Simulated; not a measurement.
# LaHg, r2SCAN: a self-consistent calculation at fixed positions

Program: an electronic-structure code (development build), plane waves with its own PAW datasets. The cell is a known structure type with other elements put in, at an estimated volume. It was generated, and needn't be a real material.

## Input

Lengths are in Å, energies in eV and positions fractional. Keys for the starting density, mixing and convergence are left out.

```yaml
crystal:
  lattice:
    - [3.836666, 0.0, 0.0]
    - [0.0, 3.836666, 0.0]
    - [0.0, 0.0, 3.836666]
  atoms:
    - { symbol: La, position: [0.0, 0.0, 0.0] }
    - { symbol: Hg, position: [0.5, 0.5, 0.5] }
kpoints:
  mp_grid: { grid: [5, 5, 5], shift: [0.0, 0.0, 0.0] }
magnetization:
  spin_polarized: false
scf:
  occupations: { method: fermi_dirac }
  lower_state_search: "off"
hamiltonian:
  pseudopotentials: { kind: paw }
  xc: r2scan
basis:
  ecutwfc: 500
```

## Result

- Free energy: -20093.6809 eV per cell, -10046.8405 eV per atom (its zero depends on the PAW datasets)
- Energy extrapolated to zero smearing: -20093.6535 eV per cell
- Valence electrons: 31
- k-points at the start of the run: 10
- Spin: not polarised

Electrons near each atom are the smooth valence density's integral over a sphere (radii in Å: La 1.40, Hg 1.40). The spheres may overlap, only waves up to 11 Å⁻¹ are summed, and the values aren't ionic charges.

| Atom | Electrons |
|---|---|
| La 1 | 8.20 |
| Hg 2 | 18.72 |

Long-wave Fourier components of the smooth valence density, as its integral over the cell times exp(-iG·r), in electrons:

| h k l | d, Å | Re | Im |
|---|---|---|---|
| 0 0 1 | 3.837 | -9.27 | 0.00 |
| 0 1 0 | 3.837 | -9.27 | 0.00 |
| 1 0 0 | 3.837 | -9.27 | 0.00 |
| 0 1 1 | 2.713 | 14.7 | 0.00 |
| 0 1 -1 | 2.713 | 14.7 | 0.00 |
| 1 0 1 | 2.713 | 14.7 | 0.00 |
| 1 0 -1 | 2.713 | 14.7 | 0.00 |
| 1 1 0 | 2.713 | 14.7 | 0.00 |
| 1 -1 0 | 2.713 | 14.7 | 0.00 |
| 1 1 1 | 2.215 | -6.83 | 0.00 |
| 1 1 -1 | 2.215 | -6.83 | 0.00 |
| 1 -1 1 | 2.215 | -6.83 | 0.00 |
| 1 -1 -1 | 2.215 | -6.83 | 0.00 |
| 0 0 2 | 1.918 | 8.36 | 0.00 |

This state isn't known to be the ground state.
